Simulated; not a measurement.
# Sn8Eu2, r2SCAN +U: a self-consistent calculation at fixed positions

Program: an electronic-structure code (development build), plane waves with its own PAW datasets. The cell is a known structure type with other elements put in, at an estimated volume. It was generated, and needn't be a real material.

## Input

Lengths are in Å, energies in eV and positions fractional. Keys for the starting density, mixing and convergence are left out.

```yaml
crystal:
  lattice:
    - [0.0, 5.132941, 0.0]
    - [5.95118, -2.56647, 0.0]
    - [-1.585053, 2.56647, -8.951883]
  atoms:
    - { symbol: Sn, position: [0.40451, 0.25814, 0.44912] }
    - { symbol: Sn, position: [0.59549, 0.74186, 0.55088] }
    - { symbol: Sn, position: [0.15147, 0.26137, 0.95843] }
    - { symbol: Sn, position: [0.84853, 0.73863, 0.04157] }
    - { symbol: Sn, position: [0.12513, 0.92911, 0.67885] }
    - { symbol: Sn, position: [0.87487, 0.07089, 0.32115] }
    - { symbol: Sn, position: [0.55169, 0.21847, 0.11509] }
    - { symbol: Sn, position: [0.44831, 0.78153, 0.88491] }
    - { symbol: Eu, position: [0.18161, 0.65051, 0.28729] }
    - { symbol: Eu, position: [0.81839, 0.34949, 0.71271] }
kpoints:
  mp_grid: { grid: [4, 3, 2], shift: [0.5, 0.5, 0.5] }
magnetization:
  spin_polarized: false
scf:
  occupations: { method: fermi_dirac, width: 0.0125 }
hamiltonian:
  pseudopotentials: { kind: paw }
  xc: r2scan
  hubbard: { projectors: atomic, sites: [{ species: Eu, l: f, u_eff: 5.56 }] }
basis:
  ecutwfc: 500
```

## Result

- Free energy: -65853.2730 eV per cell, -6585.3273 eV per atom (its zero depends on the PAW datasets)
- Energy extrapolated to zero smearing: -65853.2696 eV per cell
- Valence electrons: 146
- k-points at the start of the run: 12
- Spin: not polarised

Electrons near each atom are the smooth valence density's integral over a sphere (radii in Å: Sn 1.40, Eu 1.40). The spheres may overlap, only waves up to 11 Å⁻¹ are summed, and the values aren't ionic charges.

| Atom | Electrons |
|---|---|
| Sn 1 | 12.31 |
| Sn 2 | 12.31 |
| Sn 3 | 12.27 |
| Sn 4 | 12.27 |
| Sn 5 | 12.28 |
| Sn 6 | 12.28 |
| Sn 7 | 12.23 |
| Sn 8 | 12.23 |
| Eu 9 | 14.52 |
| Eu 10 | 14.52 |

Eigenvalues of the Hubbard occupation matrices (for one spin):

- Eu 9 4f: 0.01 0.01 0.01 0.08 1.00 1.00 1.00
- Eu 10 4f: 0.01 0.01 0.01 0.08 1.00 1.00 1.00

Long-wave Fourier components of the smooth valence density, as its integral over the cell times exp(-iG·r), in electrons:

| h k l | d, Å | Re | Im |
|---|---|---|---|
| 0 0 1 | 8.952 | 1.48 | 0.00 |
| 0 1 0 | 5.860 | 6.73 | 0.00 |
| 0 1 -1 | 5.349 | 1.37 | 0.00 |
| 1 0 0 | 4.628 | 0.09 | 0.00 |
| 1 -1 1 | 4.628 | 0.07 | 0.00 |
| 0 1 1 | 4.553 | -5.91 | 0.00 |
| 0 0 2 | 4.476 | 2.64 | 0.00 |
| 1 0 1 | 4.471 | 1.36 | 0.00 |
| 1 -1 0 | 4.471 | 1.38 | 0.00 |
| 0 1 -2 | 3.900 | -1.34 | 0.00 |
| 1 0 -1 | 3.826 | 7.10 | 0.00 |
| 1 -1 2 | 3.826 | 7.12 | 0.00 |
| 1 0 2 | 3.574 | -3.16 | 0.00 |
| 1 -1 -1 | 3.574 | -3.11 | 0.00 |

This state isn't known to be the ground state.
